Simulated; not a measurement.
# Si2Mo6, r2SCAN0: a self-consistent calculation at fixed positions

Program: an electronic-structure code (development build), plane waves with its own PAW datasets. The cell is a known structure type with other elements put in, at an estimated volume. It was generated, and needn't be a real material.

## Input

Lengths are in Å, energies in eV and positions fractional. Keys for the starting density, mixing and convergence are left out.

```yaml
crystal:
  lattice:
    - [4.887874, 0.0, 0.0]
    - [0.0, 4.887874, 0.0]
    - [0.0, 0.0, 4.887874]
  atoms:
    - { symbol: Si, position: [0.0, 0.0, 0.0] }
    - { symbol: Si, position: [0.5, 0.5, 0.5] }
    - { symbol: Mo, position: [0.25, 0.0, 0.5] }
    - { symbol: Mo, position: [0.5, 0.75, 0.0] }
    - { symbol: Mo, position: [0.75, 0.0, 0.5] }
    - { symbol: Mo, position: [0.5, 0.25, 0.0] }
    - { symbol: Mo, position: [0.0, 0.5, 0.75] }
    - { symbol: Mo, position: [0.0, 0.5, 0.25] }
kpoints:
  mp_grid: { grid: [2, 2, 2], shift: [0, 0, 0] }
magnetization:
  spin_polarized: false
scf:
  occupations: { method: gaussian, width: 0.0244 }
hamiltonian:
  pseudopotentials: { kind: paw }
  xc: r2scan0
basis:
  ecutwfc: 500
```

## Result

The hybrid ran on the mesh above. Its free energy and density were then corrected to a 4×4×4 mesh, by adding the change that an r2SCAN run showed between the two meshes.

- Free energy: -31078.8709 eV per cell, -3884.8589 eV per atom (its zero depends on the PAW datasets)
- Valence electrons: 92
- k-points at the start of the run: 4
- Spin: not polarised

Electrons near each atom are the smooth valence density's integral over a sphere (radii in Å: Si 1.40, Mo 1.40). The spheres may overlap, only waves up to 11 Å⁻¹ are summed, and the values aren't ionic charges.

| Atom | Electrons |
|---|---|
| Si 1 | 3.76 |
| Si 2 | 3.76 |
| Mo 3 | 12.98 |
| Mo 4 | 12.98 |
| Mo 5 | 12.98 |
| Mo 6 | 12.98 |
| Mo 7 | 12.98 |
| Mo 8 | 12.98 |

Long-wave Fourier components of the smooth valence density, as its integral over the cell times exp(-iG·r), in electrons:

| h k l | d, Å | Re | Im |
|---|---|---|---|
| 0 1 1 | 3.456 | -14.6 | 0.00 |
| 0 1 -1 | 3.456 | -14.6 | 0.00 |
| 1 0 1 | 3.456 | -14.6 | 0.00 |
| 1 0 -1 | 3.456 | -14.6 | 0.00 |
| 1 1 0 | 3.456 | -14.6 | 0.00 |
| 1 -1 0 | 3.456 | -14.6 | 0.00 |
| 0 0 2 | 2.444 | 13.0 | 0.00 |
| 0 2 0 | 2.444 | 13.0 | 0.00 |
| 2 0 0 | 2.444 | 13.0 | 0.00 |
| 0 1 2 | 2.186 | 19.9 | 0.00 |
| 0 1 -2 | 2.186 | 19.9 | 0.00 |
| 0 2 1 | 2.186 | -19.9 | 0.00 |
| 0 2 -1 | 2.186 | -19.9 | 0.00 |
| 1 0 2 | 2.186 | -19.9 | 0.00 |

This state isn't known to be the ground state.
